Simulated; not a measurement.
# Fe2O4Ag2, r2SCAN +U: a self-consistent calculation at fixed positions

Program: an electronic-structure code (development build), plane waves with its own PAW datasets. The cell matches entry 2105341 of the Crystallography Open Database, at 1.044 times its volume per atom.

## Input

Lengths are in Å, energies in eV and positions fractional. Keys for the starting density, mixing and convergence are left out.

```yaml
crystal:
  lattice:
    - [3.08322985, 0.0, 0.0]
    - [-1.54161492, 2.67015416, 0.0]
    - [0.0, 0.0, 12.57539782]
  atoms:
    - { symbol: Fe, position: [0.0, 0.0, 0.0] }
    - { symbol: Fe, position: [0.0, 0.0, 0.5] }
    - { symbol: O, position: [0.3333, 0.6667, 0.0833] }
    - { symbol: O, position: [0.6666, 0.3333, 0.5833] }
    - { symbol: O, position: [0.3333, 0.6667, 0.4167] }
    - { symbol: O, position: [0.6667, 0.3334, 0.9167] }
    - { symbol: Ag, position: [0.3333, 0.6667, 0.25] }
    - { symbol: Ag, position: [0.6666, 0.3333, 0.75] }
kpoints:
  mp_grid: { grid: [7, 7, 2], shift: [0.0, 0.0, 0.0] }
magnetization:
  spin_polarized: true
scf:
  occupations: { method: fermi_dirac, width: 0.0134 }
hamiltonian:
  pseudopotentials: { kind: paw }
  xc: r2scan
  hubbard:
    projectors: all-electron-ortho-atomic
    sites: [{ species: Fe, l: d, u_eff: 1.3 }]
basis:
  ecutwfc: 500
```

## Result

- Free energy: -26451.5024 eV per cell, -3306.4378 eV per atom (its zero depends on the PAW datasets)
- Energy extrapolated to zero smearing: -26451.5024 eV per cell
- Valence electrons: 94
- k-points at the start of the run: 50
- Spin: collinear
- Total spin moment of the cell: about 0.0 μB

Electrons near each atom are the smooth valence density's integral over a sphere (radii in Å: Fe 1.40, O 0.95, Ag 1.40). The spheres may overlap, only waves up to 11 Å⁻¹ are summed, and the values aren't ionic charges. The spin moments are the program's own, from other spheres that don't overlap.

| Atom | Electrons | Spin moment, μB |
|---|---|---|
| Fe 1 | 15.50 | -4.00 |
| Fe 2 | 15.50 | 4.00 |
| O 3 | 5.72 | -0.31 |
| O 4 | 5.72 | 0.31 |
| O 5 | 5.72 | 0.31 |
| O 6 | 5.72 | -0.31 |
| Ag 7 | 18.10 | 0.00 |
| Ag 8 | 18.10 | 0.00 |

Long-wave Fourier components of the smooth valence density, as its integral over the cell times exp(-iG·r), in electrons:

| h k l | d, Å | Re | Im |
|---|---|---|---|
| 0 0 2 | 6.288 | 5.98 | 0.00 |
| 0 0 4 | 3.144 | 39.8 | 0.00 |
| 1 0 0 | 2.670 | 1.01 | 0.00 |
| 1 -1 0 | 2.670 | 1.01 | -0.01 |
| 0 1 0 | 2.670 | 1.02 | 0.00 |
| 1 0 1 | 2.612 | -26.5 | -0.01 |
| 1 0 -1 | 2.612 | 26.5 | 0.01 |
| 1 -1 1 | 2.612 | 26.5 | 0.01 |
| 1 -1 -1 | 2.612 | -26.5 | -0.01 |
| 0 1 1 | 2.612 | 26.5 | 0.00 |
| 0 1 -1 | 2.612 | -26.5 | 0.00 |
| 1 0 2 | 2.458 | 26.5 | 0.00 |
| 1 0 -2 | 2.458 | 26.5 | 0.00 |
| 1 -1 2 | 2.458 | 26.5 | 0.00 |

This state isn't known to be the ground state.
